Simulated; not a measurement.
# Tl4I4Mn2, r2SCAN +U: a self-consistent calculation at fixed positions

Program: an electronic-structure code (development build), plane waves with its own PAW datasets. The cell is a known structure type with other elements put in, then strained and with its atoms displaced. It was generated, and needn't be a real material.

## Input

Lengths are in Å, energies in eV and positions fractional. Keys for the starting density, mixing and convergence are left out.

```yaml
crystal:
  lattice:
    - [0.043947, -0.087558, 6.757609]
    - [7.259237, -0.075685, 0.049148]
    - [3.537071, 6.688932, -3.445538]
  atoms:
    - { symbol: Tl, position: [0.137328, 0.204399, 0.309855] }
    - { symbol: Tl, position: [0.857239, 0.757142, 0.715586] }
    - { symbol: Tl, position: [0.39548, 0.443208, 0.775218] }
    - { symbol: Tl, position: [0.649976, 0.478531, 0.306093] }
    - { symbol: I, position: [0.890047, 0.363251, 0.741736] }
    - { symbol: I, position: [0.111108, 0.785685, 0.183849] }
    - { symbol: I, position: [0.631844, 0.051259, 0.224392] }
    - { symbol: I, position: [0.405303, 0.894479, 0.812564] }
    - { symbol: Mn, position: [0.268458, 0.978515, 0.010648] }
    - { symbol: Mn, position: [0.764255, 0.027106, 0.973373] }
kpoints:
  mp_grid: { grid: [3, 3, 3], shift: [0.0, 0.5, 0.0] }
magnetization:
  spin_polarized: false
scf:
  occupations: { method: cold, width: 0.1944 }
  lower_state_search: "off"
hamiltonian:
  pseudopotentials: { kind: paw }
  xc: r2scan
  hubbard:
    projectors: all-electron-ortho-atomic
    sites: [{ species: Mn, l: d, u_eff: 2.19 }]
basis:
  ecutwfc: 500
```

## Result

- Free energy: -83745.2946 eV per cell, -8374.5295 eV per atom (its zero depends on the PAW datasets)
- Energy extrapolated to zero smearing: -83745.2897 eV per cell
- Valence electrons: 150
- k-points at the start of the run: 14
- Spin: not polarised

Electrons near each atom are the smooth valence density's integral over a sphere (radii in Å: Tl 1.40, I 1.40, Mn 1.40). The spheres may overlap, only waves up to 11 Å⁻¹ are summed, and the values aren't ionic charges.

| Atom | Electrons |
|---|---|
| Tl 1 | 11.17 |
| Tl 2 | 11.26 |
| Tl 3 | 11.22 |
| Tl 4 | 11.21 |
| I 5 | 15.18 |
| I 6 | 15.45 |
| I 7 | 15.19 |
| I 8 | 15.21 |
| Mn 9 | 14.85 |
| Mn 10 | 14.52 |

Eigenvalues of the Hubbard occupation matrices (for one spin):

- Mn 9 3d: 0.11 0.23 0.87 0.92 0.94
- Mn 10 3d: 0.09 0.20 0.89 0.93 0.94

Long-wave Fourier components of the smooth valence density, as its integral over the cell times exp(-iG·r), in electrons:

| h k l | d, Å | Re | Im |
|---|---|---|---|
| 0 0 1 | 6.680 | 32.2 | 2.57 |
| 0 1 0 | 6.434 | 28.9 | 2.40 |
| 0 1 1 | 6.323 | 30.0 | -6.60 |
| 1 0 -1 | 6.094 | -1.89 | -6.11 |
| 1 0 0 | 5.965 | -1.08 | 4.84 |
| 1 1 0 | 4.977 | 3.70 | -6.88 |
| 1 -1 -1 | 4.913 | -6.05 | 3.87 |
| 1 1 -1 | 4.057 | -5.66 | 15.9 |
| 1 -1 -2 | 3.968 | 19.9 | -3.65 |
| 1 -1 0 | 3.948 | -17.2 | -8.47 |
| 1 1 1 | 3.928 | 19.2 | -5.18 |
| 0 1 -1 | 3.831 | 35.3 | 21.9 |
| 1 0 -2 | 3.764 | -1.21 | 7.30 |
| 0 1 2 | 3.761 | 35.8 | -1.25 |

This state isn't known to be the ground state.
